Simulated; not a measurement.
# NaCl3, PBE: a self-consistent calculation at fixed positions

Program: an electronic-structure code (development build), plane waves with its own PAW datasets. The system is an isolated atom, molecule or cluster in a periodic box.

## Input

Lengths are in Å, energies in eV and positions fractional. Keys for the starting density, mixing and convergence are left out.

```yaml
crystal:
  lattice:
    - [14.169457, 0.0, 0.0]
    - [0.0, 14.169457, 0.0]
    - [0.0, 0.0, 14.169457]
  atoms:
    - { symbol: Na, position: [0.5, 0.5, 0.5] }
    - { symbol: Cl, position: [0.671999892, 0.5, 0.570660447] }
    - { symbol: Cl, position: [0.414000054, 0.648956276, 0.570660447] }
    - { symbol: Cl, position: [0.414000054, 0.351043724, 0.570660447] }
kpoints:
  mp_grid: { grid: [1, 1, 1], shift: [0.0, 0.0, 0.0] }
magnetization:
  spin_polarized: false
scf:
  occupations: { method: fermi_dirac }
  lower_state_search: "off"
hamiltonian:
  pseudopotentials: { kind: paw }
  xc: pbe
basis:
  ecutwfc: 420
```

## Result

- Free energy: -4725.2143 eV per cell, -1181.3036 eV per atom (its zero depends on the PAW datasets)
- Energy extrapolated to zero smearing: -4724.9440 eV per cell
- Valence electrons: 30
- k-points at the start of the run: 1
- Spin: not polarised

Electrons near each atom are the smooth valence density's integral over a sphere (radii in Å: Na 1.40, Cl 1.28). The spheres may overlap, only waves up to 11 Å⁻¹ are summed, and the values aren't ionic charges.

| Atom | Electrons |
|---|---|
| Na 1 | 8.25 |
| Cl 2 | 5.96 |
| Cl 3 | 5.96 |
| Cl 4 | 5.96 |

Long-wave Fourier components of the smooth valence density, as its integral over the cell times exp(-iG·r), in electrons:

| h k l | d, Å | Re | Im |
|---|---|---|---|
| 0 0 1 | 14.169 | -27.2 | 8.98 |
| 0 1 0 | 14.169 | -23.5 | 0.00 |
| 1 0 0 | 14.169 | -23.5 | -1.01 |
| 0 1 1 | 10.019 | 21.5 | -6.34 |
| 0 1 -1 | 10.019 | 21.5 | 6.34 |
| 1 0 1 | 10.019 | 21.9 | -5.46 |
| 1 0 -1 | 10.019 | 21.1 | 7.22 |
| 1 1 0 | 10.019 | 18.2 | -1.82 |
| 1 -1 0 | 10.019 | 18.2 | -1.82 |
| 1 1 1 | 8.181 | -16.1 | 5.78 |
| 1 1 -1 | 8.181 | -17.6 | -2.61 |
| 1 -1 1 | 8.181 | -16.1 | 5.78 |
| 1 -1 -1 | 8.181 | -17.6 | -2.61 |
| 0 0 2 | 7.085 | 20.0 | -14.6 |

This state isn't known to be the ground state.
